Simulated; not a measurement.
# Zr2Cl6Re, r2SCAN: a self-consistent calculation at fixed positions

Program: an electronic-structure code (development build), plane waves with its own PAW datasets. The cell is a known structure type with other elements put in, at an estimated volume. It was generated, and needn't be a real material.

## Input

Lengths are in Å, energies in eV and positions fractional. Keys for the starting density, mixing and convergence are left out.

```yaml
crystal:
  lattice:
    - [0.0, 4.72521408, 4.72521408]
    - [4.72521408, 0.0, 4.72521408]
    - [4.72521408, 4.72521408, 0.0]
  atoms:
    - { symbol: Zr, position: [0.25, 0.25, 0.25] }
    - { symbol: Zr, position: [0.75, 0.75, 0.75] }
    - { symbol: Cl, position: [0.7698, 0.2302, 0.2302] }
    - { symbol: Cl, position: [0.2302, 0.7698, 0.2302] }
    - { symbol: Cl, position: [0.2302, 0.7698, 0.7698] }
    - { symbol: Cl, position: [0.7698, 0.2302, 0.7698] }
    - { symbol: Cl, position: [0.2302, 0.2302, 0.7698] }
    - { symbol: Cl, position: [0.7698, 0.7698, 0.2302] }
    - { symbol: Re, position: [0.0, 0.0, 0.0] }
kpoints:
  mp_grid: { grid: [4, 4, 4], shift: [0.0, 0.0, 0.0] }
magnetization:
  spin_polarized: false
scf:
  occupations: { method: fermi_dirac }
  lower_state_search: "off"
hamiltonian:
  pseudopotentials: { kind: paw }
  xc: r2scan
basis:
  ecutwfc: 500
```

## Result

- Free energy: -25772.6727 eV per cell, -2863.6303 eV per atom (its zero depends on the PAW datasets)
- Energy extrapolated to zero smearing: -25772.4643 eV per cell
- Valence electrons: 81
- k-points at the start of the run: 8
- Spin: not polarised

Electrons near each atom are the smooth valence density's integral over a sphere (radii in Å: Zr 1.40, Cl 1.28, Re 1.40). The spheres may overlap, only waves up to 11 Å⁻¹ are summed, and the values aren't ionic charges.

| Atom | Electrons |
|---|---|
| Zr 1 | 9.64 |
| Zr 2 | 9.64 |
| Cl 3 | 6.42 |
| Cl 4 | 6.42 |
| Cl 5 | 6.42 |
| Cl 6 | 6.42 |
| Cl 7 | 6.42 |
| Cl 8 | 6.42 |
| Re 9 | 14.92 |

Long-wave Fourier components of the smooth valence density, as its integral over the cell times exp(-iG·r), in electrons:

| h k l | d, Å | Re | Im |
|---|---|---|---|
| 0 0 1 | 5.456 | 16.5 | 0.00 |
| 0 1 0 | 5.456 | 16.5 | 0.00 |
| 1 0 0 | 5.456 | 16.5 | 0.00 |
| 1 1 1 | 5.456 | 16.5 | 0.00 |
| 0 1 1 | 4.725 | 5.60 | 0.00 |
| 1 0 1 | 4.725 | 5.60 | 0.00 |
| 1 1 0 | 4.725 | 5.60 | 0.00 |
| 0 1 -1 | 3.341 | 14.7 | 0.00 |
| 1 0 -1 | 3.341 | 14.7 | 0.00 |
| 1 1 2 | 3.341 | 14.7 | 0.00 |
| 1 2 1 | 3.341 | 14.7 | 0.00 |
| 1 -1 0 | 3.341 | 14.7 | 0.00 |
| 2 1 1 | 3.341 | 14.7 | 0.00 |
| 0 1 2 | 2.849 | 7.16 | 0.00 |

This state isn't known to be the ground state.
